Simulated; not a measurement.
# BiRb2CoF6, HSE06: a self-consistent calculation at fixed positions

Program: an electronic-structure code (development build), plane waves with its own PAW datasets. The cell is a known structure type with other elements put in, at an estimated volume. It was generated, and needn't be a real material.

## Input

Lengths are in Å, energies in eV and positions fractional. Keys for the starting density, mixing and convergence are left out.

```yaml
crystal:
  lattice:
    - [0.0, 4.423857, 4.423857]
    - [4.423857, 0.0, 4.423857]
    - [4.423857, 4.423857, 0.0]
  atoms:
    - { symbol: Bi, position: [0.0, 0.0, 0.0] }
    - { symbol: Rb, position: [0.25, 0.25, 0.25] }
    - { symbol: Rb, position: [0.75, 0.75, 0.75] }
    - { symbol: Co, position: [0.5, 0.5, 0.5] }
    - { symbol: F, position: [0.76, 0.24, 0.24] }
    - { symbol: F, position: [0.24, 0.76, 0.24] }
    - { symbol: F, position: [0.24, 0.76, 0.76] }
    - { symbol: F, position: [0.76, 0.24, 0.76] }
    - { symbol: F, position: [0.24, 0.24, 0.76] }
    - { symbol: F, position: [0.76, 0.76, 0.24] }
kpoints:
  mp_grid: { grid: [2, 2, 2], shift: [0, 0, 0] }
magnetization:
  spin_polarized: false
scf:
  occupations: { method: fermi_dirac }
hamiltonian:
  pseudopotentials: { kind: paw }
  xc: hse06
basis:
  ecutwfc: 420
```

## Result

The hybrid ran on the mesh above. Its free energy and density were then corrected to a 4×4×4 mesh, by adding the change that a PBE run showed between the two meshes.

- Free energy: -28914.8493 eV per cell, -2891.4849 eV per atom (its zero depends on the PAW datasets)
- Valence electrons: 92
- k-points at the start of the run: 3
- Spin: not polarised

Electrons near each atom are the smooth valence density's integral over a sphere (radii in Å: Bi 1.40, Rb 1.40, Co 1.39, F 0.96). The spheres may overlap, only waves up to 11 Å⁻¹ are summed, and the values aren't ionic charges.

| Atom | Electrons |
|---|---|
| Bi 1 | 13.03 |
| Rb 2 | 7.45 |
| Rb 3 | 7.45 |
| Co 4 | 15.98 |
| F 5 | 6.76 |
| F 6 | 6.76 |
| F 7 | 6.76 |
| F 8 | 6.76 |
| F 9 | 6.76 |
| F 10 | 6.76 |

Long-wave Fourier components of the smooth valence density, as its integral over the cell times exp(-iG·r), in electrons:

| h k l | d, Å | Re | Im |
|---|---|---|---|
| 0 0 1 | 5.108 | -1.22 | 0.00 |
| 0 1 0 | 5.108 | -1.22 | 0.00 |
| 1 0 0 | 5.108 | -1.22 | 0.00 |
| 1 1 1 | 5.108 | -1.22 | 0.00 |
| 0 1 1 | 4.424 | 26.0 | 0.00 |
| 1 0 1 | 4.424 | 26.0 | 0.00 |
| 1 1 0 | 4.424 | 26.0 | 0.00 |
| 0 1 -1 | 3.128 | 18.7 | 0.00 |
| 1 0 -1 | 3.128 | 18.7 | 0.00 |
| 1 1 2 | 3.128 | 18.7 | 0.00 |
| 1 2 1 | 3.128 | 18.7 | 0.00 |
| 1 -1 0 | 3.128 | 18.7 | 0.00 |
| 2 1 1 | 3.128 | 18.7 | 0.00 |
| 0 1 2 | 2.668 | -5.62 | 0.00 |

This state isn't known to be the ground state.
